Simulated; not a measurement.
# SrTm2, r2SCAN: a self-consistent calculation at fixed positions

Program: an electronic-structure code (development build), plane waves with its own PAW datasets. The cell is a known structure type with other elements put in, at an estimated volume. It was generated, and needn't be a real material.

## Input

Lengths are in Å, energies in eV and positions fractional. Keys for the starting density, mixing and convergence are left out.

```yaml
crystal:
  lattice:
    - [0.0, 3.470579, 3.470579]
    - [3.470579, 0.0, 3.470579]
    - [3.470579, 3.470579, 0.0]
  atoms:
    - { symbol: Sr, position: [0.0, 0.0, 0.0] }
    - { symbol: Tm, position: [0.25, 0.25, 0.25] }
    - { symbol: Tm, position: [0.75, 0.75, 0.75] }
kpoints:
  mp_grid: { grid: [5, 5, 5], shift: [0.0, 0.0, 0.0] }
magnetization:
  spin_polarized: false
scf:
  occupations: { method: cold, width: 0.0322 }
hamiltonian:
  pseudopotentials: { kind: paw }
  xc: r2scan
basis:
  ecutwfc: 500
```

## Result

- Free energy: -29394.6875 eV per cell, -9798.2292 eV per atom (its zero depends on the PAW datasets)
- Energy extrapolated to zero smearing: -29394.6906 eV per cell
- Valence electrons: 56
- k-points at the start of the run: 63 (the crystal's symmetry wasn't imposed)
- Spin: not polarised

Electrons near each atom are the smooth valence density's integral over a sphere (radii in Å: Sr 1.40, Tm 1.40). The spheres may overlap, only waves up to 11 Å⁻¹ are summed, and the values aren't ionic charges.

| Atom | Electrons |
|---|---|
| Sr 1 | 8.46 |
| Tm 2 | 21.06 |
| Tm 3 | 21.06 |

Long-wave Fourier components of the smooth valence density, as its integral over the cell times exp(-iG·r), in electrons:

| h k l | d, Å | Re | Im |
|---|---|---|---|
| 0 0 1 | 4.008 | 6.01 | 0.00 |
| 0 1 0 | 4.008 | 6.01 | 0.00 |
| 1 0 0 | 4.008 | 6.01 | 0.00 |
| 1 1 1 | 4.008 | 6.01 | 0.00 |
| 0 1 1 | 3.471 | -28.6 | 0.00 |
| 1 0 1 | 3.471 | -28.6 | 0.00 |
| 1 1 0 | 3.471 | -28.6 | 0.00 |
| 0 1 -1 | 2.454 | 31.2 | 0.00 |
| 1 0 -1 | 2.454 | 31.2 | 0.00 |
| 1 1 2 | 2.454 | 31.2 | 0.00 |
| 1 2 1 | 2.454 | 31.2 | 0.00 |
| 1 -1 0 | 2.454 | 31.2 | 0.00 |
| 2 1 1 | 2.454 | 31.2 | 0.00 |
| 0 1 2 | 2.093 | 2.53 | 0.00 |

This state isn't known to be the ground state.
